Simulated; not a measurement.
# O4Nd4F4, PBE: a self-consistent calculation at fixed positions

Program: an electronic-structure code (development build), plane waves with its own PAW datasets. The cell is strained, with displaced atoms. It was generated, and needn't be a real material.

## Input

Lengths are in Å, energies in eV and positions fractional. Keys for the starting density, mixing and convergence are left out.

```yaml
crystal:
  lattice:
    - [6.014056, 3.508986, 0.061687]
    - [-1.99329, 3.489248, 0.004843]
    - [2.051762, 1.206104, 6.692879]
  atoms:
    - { symbol: O, position: [0.382631, 0.525523, 0.334691] }
    - { symbol: O, position: [0.846772, 0.952809, 0.37084] }
    - { symbol: O, position: [0.136057, 0.991995, 0.612708] }
    - { symbol: O, position: [0.607705, 0.504765, 0.660906] }
    - { symbol: Nd, position: [0.23507, 0.476872, 0.718119] }
    - { symbol: Nd, position: [0.781824, 0.995596, 0.716192] }
    - { symbol: Nd, position: [0.223019, 0.030273, 0.290998] }
    - { symbol: Nd, position: [0.712031, 0.48785, 0.291284] }
    - { symbol: F, position: [0.121863, 0.447463, 0.118012] }
    - { symbol: F, position: [0.650444, 0.019316, 0.101355] }
    - { symbol: F, position: [0.360018, 0.998556, 0.897192] }
    - { symbol: F, position: [0.883699, 0.475017, 0.89401] }
kpoints:
  mp_grid: { grid: [3, 5, 3], shift: [0.0, 0.5, 0.5] }
magnetization:
  spin_polarized: false
scf:
  occupations: { method: fermi_dirac }
  lower_state_search: "off"
hamiltonian:
  pseudopotentials: { kind: paw }
  xc: pbe
basis:
  ecutwfc: 420
```

## Result

- Free energy: -34842.4657 eV per cell, -2903.5388 eV per atom (its zero depends on the PAW datasets)
- Energy extrapolated to zero smearing: -34841.3254 eV per cell
- Valence electrons: 108
- k-points at the start of the run: 23
- Spin: not polarised

Electrons near each atom are the smooth valence density's integral over a sphere (radii in Å: O 0.95, Nd 1.40, F 0.96). The spheres may overlap, only waves up to 11 Å⁻¹ are summed, and the values aren't ionic charges.

| Atom | Electrons |
|---|---|
| O 1 | 5.68 |
| O 2 | 5.66 |
| O 3 | 5.75 |
| O 4 | 5.60 |
| Nd 5 | 11.50 |
| Nd 6 | 11.50 |
| Nd 7 | 11.59 |
| Nd 8 | 11.55 |
| F 9 | 6.70 |
| F 10 | 6.70 |
| F 11 | 6.68 |
| F 12 | 6.72 |

Long-wave Fourier components of the smooth valence density, as its integral over the cell times exp(-iG·r), in electrons:

| h k l | d, Å | Re | Im |
|---|---|---|---|
| 0 0 1 | 6.671 | -3.98 | -0.60 |
| 1 0 0 | 6.540 | 2.44 | -0.12 |
| 1 0 1 | 5.763 | 0.15 | 3.57 |
| 1 0 -1 | 4.029 | -0.44 | -2.30 |
| 0 1 0 | 4.018 | 0.15 | -4.24 |
| 1 0 2 | 3.497 | 0.73 | -1.15 |
| 0 1 1 | 3.446 | -2.03 | -3.45 |
| 2 0 1 | 3.440 | -1.03 | 3.47 |
| 0 1 -1 | 3.439 | -0.39 | -3.84 |
| 1 1 0 | 3.436 | -0.94 | -0.80 |
| 1 -1 0 | 3.412 | 4.65 | 2.33 |
| 0 0 2 | 3.336 | -25.2 | 1.17 |
| 1 1 1 | 3.310 | -27.2 | -1.77 |
| 1 -1 1 | 3.283 | -28.5 | -0.61 |

This state isn't known to be the ground state.
